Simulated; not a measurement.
# Os2Cr6, PBE: a self-consistent calculation at fixed positions

Program: an electronic-structure code (development build), plane waves with its own PAW datasets. The cell is a known structure type with other elements put in, then strained and with its atoms displaced. It was generated, and needn't be a real material.

## Input

Lengths are in Å, energies in eV and positions fractional. Keys for the starting density, mixing and convergence are left out.

```yaml
crystal:
  lattice:
    - [4.767405, 0.028288, 0.007999]
    - [0.028288, 4.764443, 0.042909]
    - [0.007999, 0.042909, 4.974025]
  atoms:
    - { symbol: Os, position: [0.022978, 0.018556, 0.989863] }
    - { symbol: Os, position: [0.518151, 0.503959, 0.459343] }
    - { symbol: Cr, position: [0.245729, 0.017529, 0.512116] }
    - { symbol: Cr, position: [0.502798, 0.753987, 0.983414] }
    - { symbol: Cr, position: [0.749779, 0.013766, 0.471742] }
    - { symbol: Cr, position: [0.49939, 0.256223, 0.982908] }
    - { symbol: Cr, position: [0.007783, 0.517701, 0.745415] }
    - { symbol: Cr, position: [0.988525, 0.499668, 0.228236] }
kpoints:
  mp_grid: { grid: [4, 4, 4], shift: [0.5, 0.5, 0.5] }
magnetization:
  spin_polarized: false
scf:
  occupations: { method: cold, width: 0.1969 }
  lower_state_search: "off"
hamiltonian:
  pseudopotentials: { kind: paw }
  xc: pbe
basis:
  ecutwfc: 420
```

## Result

- Free energy: -43033.9066 eV per cell, -5379.2383 eV per atom (its zero depends on the PAW datasets)
- Energy extrapolated to zero smearing: -43033.8998 eV per cell
- Valence electrons: 116
- k-points at the start of the run: 32
- Spin: not polarised

Electrons near each atom are the smooth valence density's integral over a sphere (radii in Å: Os 1.40, Cr 1.40). The spheres may overlap, only waves up to 11 Å⁻¹ are summed, and the values aren't ionic charges.

| Atom | Electrons |
|---|---|
| Os 1 | 14.92 |
| Os 2 | 14.89 |
| Cr 3 | 13.57 |
| Cr 4 | 13.58 |
| Cr 5 | 13.57 |
| Cr 6 | 13.63 |
| Cr 7 | 13.50 |
| Cr 8 | 13.61 |

Long-wave Fourier components of the smooth valence density, as its integral over the cell times exp(-iG·r), in electrons:

| h k l | d, Å | Re | Im |
|---|---|---|---|
| 0 0 1 | 4.973 | 1.77 | -1.01 |
| 1 0 0 | 4.767 | 0.21 | 0.06 |
| 0 1 0 | 4.764 | -0.30 | -2.18 |
| 0 1 1 | 3.471 | -2.26 | 2.74 |
| 1 0 1 | 3.447 | 4.81 | -1.04 |
| 1 0 -1 | 3.436 | -3.61 | -3.46 |
| 0 1 -1 | 3.410 | -0.24 | -1.65 |
| 1 1 0 | 3.390 | -0.28 | -3.19 |
| 1 -1 0 | 3.350 | 0.84 | -2.46 |
| 1 1 1 | 2.820 | -1.03 | -2.86 |
| 1 -1 -1 | 2.792 | -2.84 | 1.89 |
| 1 1 -1 | 2.782 | -0.98 | 0.71 |
| 1 -1 1 | 2.765 | 1.20 | -0.88 |
| 0 0 2 | 2.487 | 29.1 | 6.82 |

This state isn't known to be the ground state.
